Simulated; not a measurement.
# Pt, r2SCANh: a self-consistent calculation at fixed positions

Program: an electronic-structure code (development build), plane waves with its own PAW datasets. The cell is a known structure type with other elements put in, then strained and with its atoms displaced. It was generated, and needn't be a real material.

## Input

Lengths are in Å, energies in eV and positions fractional. Keys for the starting density, mixing and convergence are left out.

```yaml
crystal:
  lattice:
    - [-0.03204, 1.969046, 1.974499]
    - [1.934055, 0.00422, 1.93824]
    - [1.888939, 1.88767, 0.049336]
  atoms:
    - { symbol: Pt, position: [0.847584, 0.178922, 0.873362] }
kpoints:
  mp_grid: { grid: [5, 5, 5], shift: [0, 0, 0] }
magnetization:
  spin_polarized: false
scf:
  occupations: { method: fermi_dirac }
hamiltonian:
  pseudopotentials: { kind: paw }
  xc: r2scanh
basis:
  ecutwfc: 500
```

## Result

The hybrid ran on the mesh above. Its free energy and density were then corrected to a 8×8×8 mesh, by adding the change that an r2SCAN run showed between the two meshes.

- Free energy: -12535.2430 eV per cell, -12535.2430 eV per atom (its zero depends on the PAW datasets)
- Valence electrons: 18
- k-points at the start of the run: 63
- Spin: not polarised

Electrons near each atom are the smooth valence density's integral over a sphere (radii in Å: Pt 1.40). The spheres may overlap, only waves up to 11 Å⁻¹ are summed, and the values aren't ionic charges.

| Atom | Electrons |
|---|---|
| Pt 1 | 17.27 |

Long-wave Fourier components of the smooth valence density, as its integral over the cell times exp(-iG·r), in electrons:

| h k l | d, Å | Re | Im |
|---|---|---|---|
| 1 0 0 | 2.284 | 4.53 | 6.43 |
| 1 1 1 | 2.234 | 6.17 | 4.49 |
| 0 1 0 | 2.228 | 3.28 | -6.85 |
| 0 0 1 | 2.159 | 5.08 | 5.19 |
| 1 1 0 | 1.930 | 5.89 | -0.99 |
| 0 1 1 | 1.926 | 5.67 | -1.93 |
| 1 0 1 | 1.924 | -1.08 | 5.85 |
| 2 1 1 | 1.394 | -0.04 | 2.65 |
| 1 -1 0 | 1.389 | -1.28 | 2.28 |
| 1 2 1 | 1.369 | 2.21 | -1.19 |
| 1 0 -1 | 1.358 | 2.40 | 0.39 |
| 1 1 2 | 1.335 | 0.33 | 2.27 |
| 0 1 -1 | 1.333 | -0.78 | -2.15 |
| 2 0 1 | 1.187 | -1.27 | 0.58 |

This state isn't known to be the ground state.
